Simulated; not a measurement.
# Ga4LuLiRh4Te4, r2SCAN: a self-consistent calculation at fixed positions

Program: an electronic-structure code (development build), plane waves with its own PAW datasets. The cell is a stack of two films. It was generated, and needn't be a real material.

## Input

Lengths are in Å, energies in eV and positions fractional. Keys for the starting density, mixing and convergence are left out.

```yaml
crystal:
  lattice:
    - [3.981698, 0.069857, 0.066995]
    - [-1.000738, 3.649124, -0.042486]
    - [0.365925, -0.144489, 22.231921]
  atoms:
    - { symbol: Ga, position: [0.928451, 0.490809, 0.04418] }
    - { symbol: Ga, position: [0.000155, 0.506927, 0.225611] }
    - { symbol: Ga, position: [0.637245, 0.793605, 0.066102] }
    - { symbol: Ga, position: [0.641996, 0.76787, 0.189875] }
    - { symbol: Lu, position: [0.343707, 0.14255, 0.29123] }
    - { symbol: Li, position: [0.308523, 0.162805, 0.129716] }
    - { symbol: Rh, position: [0.85011, 0.349872, 0.399155] }
    - { symbol: Rh, position: [0.875628, 0.336036, 0.557836] }
    - { symbol: Rh, position: [0.779718, 0.302874, 0.712891] }
    - { symbol: Rh, position: [0.851957, 0.282428, 0.872418] }
    - { symbol: Te, position: [0.37714, 0.795183, 0.471565] }
    - { symbol: Te, position: [0.414464, 0.848835, 0.633844] }
    - { symbol: Te, position: [0.410563, 0.838081, 0.785703] }
    - { symbol: Te, position: [0.344029, 0.828617, 0.944217] }
kpoints:
  mp_grid: { grid: [5, 5, 1], shift: [0.5, 0.0, 0.5] }
magnetization:
  spin_polarized: false
scf:
  occupations: { method: gaussian, width: 0.0141 }
  lower_state_search: "off"
hamiltonian:
  pseudopotentials: { kind: paw }
  xc: r2scan
basis:
  ecutwfc: 500
```

## Result

- Free energy: -83743.3130 eV per cell, -5981.6652 eV per atom (its zero depends on the PAW datasets)
- Energy extrapolated to zero smearing: -83743.3114 eV per cell
- Valence electrons: 212
- k-points at the start of the run: 13
- Spin: not polarised

Electrons near each atom are the smooth valence density's integral over a sphere (radii in Å: Ga 1.40, Lu 1.40, Li 1.40, Rh 1.40, Te 1.40). The spheres may overlap, only waves up to 11 Å⁻¹ are summed, and the values aren't ionic charges.

| Atom | Electrons |
|---|---|
| Ga 1 | 12.55 |
| Ga 2 | 12.51 |
| Ga 3 | 12.69 |
| Ga 4 | 12.37 |
| Lu 5 | 22.79 |
| Li 6 | 2.77 |
| Rh 7 | 15.87 |
| Rh 8 | 15.84 |
| Rh 9 | 16.02 |
| Rh 10 | 15.86 |
| Te 11 | 13.88 |
| Te 12 | 13.94 |
| Te 13 | 13.97 |
| Te 14 | 13.98 |

Long-wave Fourier components of the smooth valence density, as its integral over the cell times exp(-iG·r), in electrons:

| h k l | d, Å | Re | Im |
|---|---|---|---|
| 0 0 1 | 22.221 | -2.64 | -5.23 |
| 0 0 2 | 11.111 | -10.6 | 1.19 |
| 0 0 3 | 7.407 | 3.63 | 10.2 |
| 0 0 4 | 5.555 | 14.1 | -3.02 |
| 0 0 5 | 4.444 | -3.86 | -22.5 |
| 1 0 0 | 3.857 | -12.2 | 15.3 |
| 1 0 1 | 3.819 | -9.09 | 2.30 |
| 1 0 -1 | 3.782 | 10.6 | 9.78 |
| 0 0 6 | 3.704 | -25.9 | -13.2 |
| 1 0 2 | 3.677 | 27.7 | 10.2 |
| 0 1 0 | 3.666 | -3.14 | -3.42 |
| 0 1 -1 | 3.625 | 0.60 | 15.5 |
| 1 0 -2 | 3.612 | -5.13 | 4.03 |
| 0 1 1 | 3.609 | -1.82 | 27.9 |

This state isn't known to be the ground state.
